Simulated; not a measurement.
# Pd2Se2, PBE +U: a self-consistent calculation at fixed positions

Program: an electronic-structure code (development build), plane waves with its own PAW datasets. The cell is a known structure type with other elements put in, at an estimated volume. It was generated, and needn't be a real material.

## Input

Lengths are in Å, energies in eV and positions fractional. Keys for the starting density, mixing and convergence are left out.

```yaml
crystal:
  lattice:
    - [5.49802722, 2.74901361, 2.74901361]
    - [2.74901361, 5.49802722, 2.74901361]
    - [2.74901361, 2.74901361, 5.49802722]
  atoms:
    - { symbol: Pd, position: [0.0, 0.0, 0.0], spin: 2.0 }
    - { symbol: Pd, position: [0.5, 0.5, 0.5], spin: 2.0 }
    - { symbol: Se, position: [0.25, 0.25, 0.25] }
    - { symbol: Se, position: [0.75, 0.75, 0.75] }
kpoints:
  mp_grid: { grid: [5, 5, 5], shift: [0.0, 0.0, 0.0] }
magnetization:
  spin_polarized: true
scf:
  occupations: { method: fermi_dirac }
hamiltonian:
  pseudopotentials: { kind: paw }
  xc: pbe
  hubbard:
    projectors: all-electron-ortho-atomic
    sites: [{ species: Pd, l: d, u_eff: 3.7 }]
basis:
  ecutwfc: 420
```

## Result

- Free energy: -24881.9707 eV per cell, -6220.4927 eV per atom (its zero depends on the PAW datasets)
- Energy extrapolated to zero smearing: -24881.9165 eV per cell
- Valence electrons: 68
- k-points at the start of the run: 19
- Spin: collinear, with every site's spin moment under 0.01 μB

Electrons near each atom are the smooth valence density's integral over a sphere (radii in Å: Pd 1.40, Se 1.40). The spheres may overlap, only waves up to 11 Å⁻¹ are summed, and the values aren't ionic charges.

| Atom | Electrons |
|---|---|
| Pd 1 | 17.11 |
| Pd 2 | 17.11 |
| Se 3 | 14.82 |
| Se 4 | 14.82 |

Long-wave Fourier components of the smooth valence density, as the integral over the cell of the density times exp(-iG·r), in electrons:

| h k l | d, Å | Re | Im |
|---|---|---|---|
| 1 0 1 | 3.174 | 1.98 | 0.00 |
| 1 1 0 | 3.174 | 1.98 | 0.00 |
| 2 2 2 | 3.174 | 1.99 | 0.00 |
| 0 1 1 | 3.174 | 1.98 | 0.00 |
| 2 1 1 | 2.749 | 42.0 | 0.00 |
| 1 1 2 | 2.749 | 42.0 | 0.00 |
| 1 2 1 | 2.749 | 42.0 | 0.00 |
| 3 2 3 | 1.944 | 29.4 | 0.00 |
| 3 3 2 | 1.944 | 29.4 | 0.00 |
| 1 0 -1 | 1.944 | 29.4 | 0.00 |
| 1 -1 0 | 1.944 | 29.4 | 0.00 |
| 0 1 -1 | 1.944 | 29.4 | 0.00 |
| 2 3 3 | 1.944 | 29.4 | 0.00 |
| 3 1 2 | 1.658 | -2.06 | 0.00 |

This state isn't known to be the ground state.
